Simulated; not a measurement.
# Br3ClYb4O4, a composed functional: a self-consistent calculation at fixed positions

Program: an electronic-structure code (development build), plane waves with its own PAW datasets. The cell is a crystal's, with a point defect. It was generated, and needn't be a real material.

## Input

Lengths are in Å, energies in eV and positions fractional. Keys for the starting density, mixing and convergence are left out.

```yaml
crystal:
  lattice:
    - [7.762242, -0.002385, -0.025928]
    - [-0.001192, 3.819225, 0.04568]
    - [-0.028462, 0.100286, 8.534957]
  atoms:
    - { symbol: Br, position: [0.999005, 0.495021, 0.663874] }
    - { symbol: Br, position: [0.499818, 0.506319, 0.673305] }
    - { symbol: Cl, position: [0.248851, 0.989297, 0.3369] }
    - { symbol: Br, position: [0.745608, 0.991789, 0.332557] }
    - { symbol: Yb, position: [0.001315, 0.499917, 0.134195] }
    - { symbol: Yb, position: [0.505671, 0.507042, 0.134497] }
    - { symbol: Yb, position: [0.246531, 0.014708, 0.864655] }
    - { symbol: Yb, position: [0.742912, 0.99683, 0.866566] }
    - { symbol: O, position: [0.985781, 0.988807, 0.012771] }
    - { symbol: O, position: [0.50329, 0.002247, 0.011152] }
    - { symbol: O, position: [0.256908, 0.499938, 0.004665] }
    - { symbol: O, position: [0.753353, 0.517023, 0.000911] }
kpoints:
  mp_grid: { grid: [3, 5, 2], shift: [0.0, 0.0, 0.5] }
magnetization:
  spin_polarized: false
scf:
  occupations: { method: fermi_dirac, width: 0.07 }
  lower_state_search: "off"
hamiltonian:
  pseudopotentials: { kind: paw }
  xc: { exchange: { b88: 0.6, rpbe: 0.4 }, correlation: lyp }
basis:
  ecutwfc: 420
```

## Result

- Free energy: -66998.1797 eV per cell, -5583.1816 eV per atom (its zero depends on the PAW datasets)
- Energy extrapolated to zero smearing: -66997.8977 eV per cell
- Valence electrons: 148
- k-points at the start of the run: 15
- Spin: not polarised

Electrons near each atom are the smooth valence density's integral over a sphere (radii in Å: Br 1.40, Cl 1.28, Yb 1.40, O 0.95). The spheres may overlap, only waves up to 11 Å⁻¹ are summed, and the values aren't ionic charges.

| Atom | Electrons |
|---|---|
| Br 1 | 6.07 |
| Br 2 | 6.09 |
| Cl 3 | 6.17 |
| Br 4 | 6.08 |
| Yb 5 | 22.10 |
| Yb 6 | 22.11 |
| Yb 7 | 21.97 |
| Yb 8 | 22.08 |
| O 9 | 5.73 |
| O 10 | 5.74 |
| O 11 | 5.72 |
| O 12 | 5.74 |

Long-wave Fourier components of the smooth valence density, as its integral over the cell times exp(-iG·r), in electrons:

| h k l | d, Å | Re | Im |
|---|---|---|---|
| 0 0 1 | 8.533 | 70.4 | -1.12 |
| 1 0 0 | 7.762 | -0.77 | 1.04 |
| 1 0 -1 | 5.761 | -0.95 | 1.94 |
| 1 0 1 | 5.723 | -0.40 | 1.06 |
| 0 0 2 | 4.266 | 2.96 | -1.30 |
| 2 0 0 | 3.881 | -0.59 | -2.98 |
| 0 1 0 | 3.818 | 0.52 | 0.85 |
| 1 0 -2 | 3.749 | -0.55 | 1.81 |
| 1 0 2 | 3.728 | 1.35 | 0.12 |
| 2 0 -1 | 3.542 | 0.02 | 38.9 |
| 2 0 1 | 3.524 | 0.77 | -41.2 |
| 0 1 1 | 3.517 | 1.47 | 39.1 |
| 0 1 -1 | 3.455 | -2.46 | -38.5 |
| 1 -1 0 | 3.427 | 2.04 | 0.20 |

This state isn't known to be the ground state.
